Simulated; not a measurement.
# SrVO3, HSE06: a self-consistent calculation at fixed positions

Program: an electronic-structure code (development build), plane waves with its own PAW datasets. The cell is a known structure type with other elements put in, at an estimated volume. It was generated, and needn't be a real material.

## Input

Lengths are in Å, energies in eV and positions fractional. Keys for the starting density, mixing and convergence are left out.

```yaml
crystal:
  lattice:
    - [4.086817, 0.0, 0.0]
    - [0.0, 4.086817, 0.0]
    - [0.0, 0.0, 4.086817]
  atoms:
    - { symbol: Sr, position: [0.5, 0.5, 0.5], spin: 0.0 }
    - { symbol: V, position: [0.0, 0.0, 0.0], spin: 2.0 }
    - { symbol: O, position: [0.5, 0.0, 0.0], spin: 0.0 }
    - { symbol: O, position: [0.0, 0.5, 0.0], spin: 0.0 }
    - { symbol: O, position: [0.0, 0.0, 0.5], spin: 0.0 }
kpoints:
  mp_grid: { grid: [5, 5, 5], shift: [0, 0, 0] }
magnetization:
  spin_polarized: true
scf:
  occupations: { method: fermi_dirac }
hamiltonian:
  pseudopotentials: { kind: paw }
  xc: hse06
basis:
  ecutwfc: 420
```

## Result

- Free energy: -8164.9583 eV per cell, -1632.9917 eV per atom (its zero depends on the PAW datasets)
- Energy extrapolated to zero smearing: -8164.9580 eV per cell
- Valence electrons: 41
- k-points at the start of the run: 10
- Spin: collinear
- Total spin moment of the cell: about 1.0 μB

Electrons near each atom are the smooth valence density's integral over a sphere (radii in Å: Sr 1.40, V 1.40, O 0.95). The spheres may overlap, only waves up to 11 Å⁻¹ are summed, and the values aren't ionic charges. The spin moments are the program's own, from other spheres that don't overlap.

| Atom | Electrons | Spin moment, μB |
|---|---|---|
| Sr 1 | 7.94 | 0.00 |
| V 2 | 12.36 | 0.88 |
| O 3 | 5.66 | -0.02 |
| O 4 | 5.66 | -0.02 |
| O 5 | 5.66 | -0.02 |

Long-wave Fourier components of the smooth valence density, as its integral over the cell times exp(-iG·r), in electrons:

| h k l | d, Å | Re | Im |
|---|---|---|---|
| 0 0 1 | 4.087 | 8.69 | 0.00 |
| 0 1 0 | 4.087 | 8.69 | 0.00 |
| 1 0 0 | 4.087 | 8.69 | 0.00 |
| 0 1 1 | 2.890 | 7.87 | 0.00 |
| 0 1 -1 | 2.890 | 7.77 | 0.00 |
| 1 0 1 | 2.890 | 7.77 | 0.00 |
| 1 0 -1 | 2.890 | 7.87 | 0.00 |
| 1 1 0 | 2.890 | 7.87 | 0.00 |
| 1 -1 0 | 2.890 | 7.77 | 0.00 |
| 1 1 1 | 2.360 | -7.71 | 0.00 |
| 1 1 -1 | 2.360 | -7.71 | 0.00 |
| 1 -1 1 | 2.360 | -7.80 | 0.00 |
| 1 -1 -1 | 2.360 | -7.71 | 0.00 |
| 0 0 2 | 2.043 | 17.5 | 0.00 |

This state isn't known to be the ground state. A hybrid can settle in a wrong state on a partly filled d or f shell, so these values are doubtful.
